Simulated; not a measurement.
# Pd4As4Se4, a composed functional: a self-consistent calculation at fixed positions

Program: an electronic-structure code (development build), plane waves with its own PAW datasets. The cell is disordered. It was generated, and needn't be a real material.

## Input

Lengths are in Å, energies in eV and positions fractional. Keys for the starting density, mixing and convergence are left out.

```yaml
crystal:
  lattice:
    - [5.832016, 0.357482, -0.703546]
    - [0.158948, 5.545585, 0.858476]
    - [0.325284, -0.429008, 7.579428]
  atoms:
    - { symbol: Pd, position: [0.103157, 0.909284, 0.968784] }
    - { symbol: Pd, position: [0.401644, 0.84961, 0.305335] }
    - { symbol: Pd, position: [0.987742, 0.599254, 0.388049] }
    - { symbol: Pd, position: [0.617129, 0.821519, 0.67331] }
    - { symbol: As, position: [0.102583, 0.370069, 0.088731] }
    - { symbol: As, position: [0.71405, 0.659724, 0.03844] }
    - { symbol: As, position: [0.261747, 0.537392, 0.773713] }
    - { symbol: As, position: [0.233922, 0.156444, 0.586262] }
    - { symbol: Se, position: [0.576602, 0.379192, 0.441796] }
    - { symbol: Se, position: [0.848805, 0.357138, 0.747935] }
    - { symbol: Se, position: [0.537302, 0.177887, 0.957079] }
    - { symbol: Se, position: [0.816784, 0.073666, 0.259084] }
kpoints:
  mp_grid: { grid: [3, 3, 3], shift: [0.5, 0.5, 0.5] }
magnetization:
  spin_polarized: false
scf:
  occupations: { method: fermi_dirac }
  lower_state_search: "off"
hamiltonian:
  pseudopotentials: { kind: paw }
  xc:
    exchange: { pbe: { weight: 1.0, kappa: 1.256, mu: 0.237 } }
    correlation: pbe
basis:
  ecutwfc: 420
```

## Result

- Free energy: -69376.0102 eV per cell, -5781.3342 eV per atom (its zero depends on the PAW datasets)
- Energy extrapolated to zero smearing: -69375.8983 eV per cell
- Valence electrons: 196
- k-points at the start of the run: 14
- Spin: not polarised

Electrons near each atom are the smooth valence density's integral over a sphere (radii in Å: Pd 1.40, As 1.40, Se 1.40). The spheres may overlap, only waves up to 11 Å⁻¹ are summed, and the values aren't ionic charges.

| Atom | Electrons |
|---|---|
| Pd 1 | 17.04 |
| Pd 2 | 17.00 |
| Pd 3 | 17.02 |
| Pd 4 | 17.02 |
| As 5 | 13.81 |
| As 6 | 13.73 |
| As 7 | 13.85 |
| As 8 | 13.71 |
| Se 9 | 14.83 |
| Se 10 | 14.87 |
| Se 11 | 14.84 |
| Se 12 | 14.82 |

Long-wave Fourier components of the smooth valence density, as its integral over the cell times exp(-iG·r), in electrons:

| h k l | d, Å | Re | Im |
|---|---|---|---|
| 0 0 1 | 7.533 | 5.03 | 0.40 |
| 1 0 0 | 5.848 | -0.62 | 6.01 |
| 0 1 0 | 5.570 | -5.14 | -1.22 |
| 1 0 -1 | 4.829 | 6.57 | 6.59 |
| 0 1 1 | 4.720 | 16.4 | -9.56 |
| 1 0 1 | 4.435 | 17.6 | -8.06 |
| 0 1 -1 | 4.271 | 0.19 | 9.57 |
| 1 1 0 | 4.201 | -13.9 | -8.22 |
| 1 -1 0 | 3.884 | -13.8 | -0.17 |
| 0 0 2 | 3.766 | 1.29 | 9.54 |
| 1 1 1 | 3.693 | 8.60 | 1.72 |
| 1 -1 -1 | 3.653 | 6.95 | -9.33 |
| 1 1 -1 | 3.645 | 0.23 | 12.0 |
| 1 0 -2 | 3.301 | -1.61 | -5.41 |

This state isn't known to be the ground state.
